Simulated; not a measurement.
# Pd4Dy4In4, r2SCAN: a self-consistent calculation at fixed positions

Program: an electronic-structure code (development build), plane waves with its own PAW datasets. The cell is a known structure type with other elements put in, at an estimated volume. It was generated, and needn't be a real material.

## Input

Lengths are in Å, energies in eV and positions fractional. Keys for the starting density, mixing and convergence are left out.

```yaml
crystal:
  lattice:
    - [7.138512, 0.0, 0.0]
    - [0.0, 4.578501, 0.0]
    - [0.0, 0.0, 7.878492]
  atoms:
    - { symbol: Pd, position: [0.199, 0.25, 0.09] }
    - { symbol: Pd, position: [0.301, 0.75, 0.59] }
    - { symbol: Pd, position: [0.699, 0.25, 0.41] }
    - { symbol: Pd, position: [0.801, 0.75, 0.91] }
    - { symbol: Dy, position: [0.0, 0.25, 0.7] }
    - { symbol: Dy, position: [0.5, 0.75, 0.2] }
    - { symbol: Dy, position: [0.5, 0.25, 0.8] }
    - { symbol: Dy, position: [0.0, 0.75, 0.3] }
    - { symbol: In, position: [0.301, 0.25, 0.41] }
    - { symbol: In, position: [0.199, 0.75, 0.91] }
    - { symbol: In, position: [0.801, 0.25, 0.09] }
    - { symbol: In, position: [0.699, 0.75, 0.59] }
kpoints:
  mp_grid: { grid: [3, 4, 3], shift: [0.5, 0.0, 0.5] }
magnetization:
  spin_polarized: false
scf:
  occupations: { method: fermi_dirac }
  lower_state_search: standard
hamiltonian:
  pseudopotentials: { kind: paw }
  xc: r2scan
basis:
  ecutwfc: 500
```

## Result

- Free energy: -92853.5232 eV per cell, -7737.7936 eV per atom (its zero depends on the PAW datasets)
- Energy extrapolated to zero smearing: -92852.8453 eV per cell
- Valence electrons: 204
- k-points at the start of the run: 19 (the crystal's symmetry wasn't imposed)
- Spin: not polarised

Electrons near each atom are the smooth valence density's integral over a sphere (radii in Å: Pd 1.40, Dy 1.40, In 1.40). The spheres may overlap, only waves up to 11 Å⁻¹ are summed, and the values aren't ionic charges.

| Atom | Electrons |
|---|---|
| Pd 1 | 17.44 |
| Pd 2 | 17.44 |
| Pd 3 | 17.44 |
| Pd 4 | 17.44 |
| Dy 5 | 17.82 |
| Dy 6 | 17.82 |
| Dy 7 | 17.82 |
| Dy 8 | 17.82 |
| In 9 | 11.72 |
| In 10 | 11.72 |
| In 11 | 11.72 |
| In 12 | 11.72 |

Long-wave Fourier components of the smooth valence density, as the integral over the cell of the density times exp(-iG·r), in electrons:

| h k l | d, Å | Re | Im |
|---|---|---|---|
| 1 0 1 | 5.290 | 7.26 | 0.00 |
| 1 0 -1 | 5.290 | 7.26 | 0.00 |
| 0 1 1 | 3.959 | 6.75 | 0.00 |
| 0 1 -1 | 3.959 | -6.75 | 0.00 |
| 0 0 2 | 3.939 | -8.62 | 0.00 |
| 2 0 0 | 3.569 | -14.1 | 0.00 |
| 1 1 1 | 3.462 | -14.2 | 0.00 |
| 1 1 -1 | 3.462 | -14.2 | 0.00 |
| 1 -1 1 | 3.462 | 14.2 | 0.00 |
| 1 -1 -1 | 3.462 | 14.2 | 0.00 |
| 1 0 2 | 3.449 | -15.3 | 0.00 |
| 1 0 -2 | 3.449 | 15.3 | 0.00 |
| 2 0 1 | 3.251 | -5.52 | 0.00 |
| 2 0 -1 | 3.251 | 5.52 | 0.00 |

This state isn't known to be the ground state. Spin polarisation was switched off, and a magnetic state may lie much lower.
